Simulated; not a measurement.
# Li3Pb3, PBE with spin-orbit coupling: a self-consistent calculation at fixed positions

Program: an electronic-structure code (development build), plane waves with its own PAW datasets. The cell is a known structure type with other elements put in, at an estimated volume. It was generated, and needn't be a real material.

## Input

Lengths are in Å, energies in eV and positions fractional. Keys for the starting density, mixing and convergence are left out.

```yaml
crystal:
  lattice:
    - [5.487386, 0.0, 0.0]
    - [0.0, 3.37522, 0.0]
    - [-2.05691, 0.0, 7.953483]
  atoms:
    - { symbol: Li, position: [0.263, 0.5, 0.336] }
    - { symbol: Li, position: [0.737, 0.5, 0.664] }
    - { symbol: Pb, position: [0.234, 0.0, 0.66] }
    - { symbol: Pb, position: [0.766, 0.0, 0.34] }
    - { symbol: Li, position: [0.5, 0.5, 0.0] }
    - { symbol: Pb, position: [0.0, 0.0, 0.0] }
kpoints:
  mp_grid: { grid: [4, 5, 3], shift: [0.5, 0.5, 0.0] }
magnetization:
  noncollinear: true
  spin_orbit: true
scf:
  occupations: { method: methfessel_paxton, width: 0.1158 }
hamiltonian:
  pseudopotentials: { kind: paw_fr }
  xc: pbe
basis:
  ecutwfc: 420
```

## Result

- Free energy: -36450.8753 eV per cell, -6075.1459 eV per atom (its zero depends on the PAW datasets)
- Energy extrapolated to zero smearing: -36450.8747 eV per cell
- Valence electrons: 51
- k-points at the start of the run: 18
- Spin: spinor wavefunctions, with every site's spin moment under 0.01 μB

Electrons near each atom are the smooth valence density's integral over a sphere (radii in Å: Li 1.40, Pb 1.40). The spheres may overlap, only waves up to 11 Å⁻¹ are summed, and the values aren't ionic charges.

| Atom | Electrons |
|---|---|
| Li 1 | 2.48 |
| Li 2 | 2.48 |
| Pb 3 | 12.06 |
| Pb 4 | 12.06 |
| Li 5 | 2.45 |
| Pb 6 | 12.05 |

Long-wave Fourier components of the smooth valence density, as the integral over the cell of the density times exp(-iG·r), in electrons:

| h k l | d, Å | Re | Im |
|---|---|---|---|
| 0 0 1 | 7.954 | -0.99 | 0.00 |
| 1 0 0 | 5.313 | 10.7 | 0.00 |
| 1 0 -1 | 5.039 | -6.73 | 0.00 |
| 1 0 1 | 3.981 | 19.1 | 0.00 |
| 0 0 2 | 3.977 | 1.54 | 0.00 |
| 1 0 -2 | 3.652 | 19.0 | 0.00 |
| 0 1 0 | 3.375 | 19.4 | 0.00 |
| 0 1 1 | 3.107 | -0.49 | 0.00 |
| 0 1 -1 | 3.107 | -0.49 | 0.00 |
| 1 0 2 | 2.859 | -4.85 | 0.00 |
| 1 1 0 | 2.849 | 10.5 | 0.00 |
| 1 -1 0 | 2.849 | 10.5 | 0.00 |
| 1 1 -1 | 2.804 | -6.82 | 0.00 |
| 1 -1 -1 | 2.804 | -6.82 | 0.00 |

This state isn't known to be the ground state.
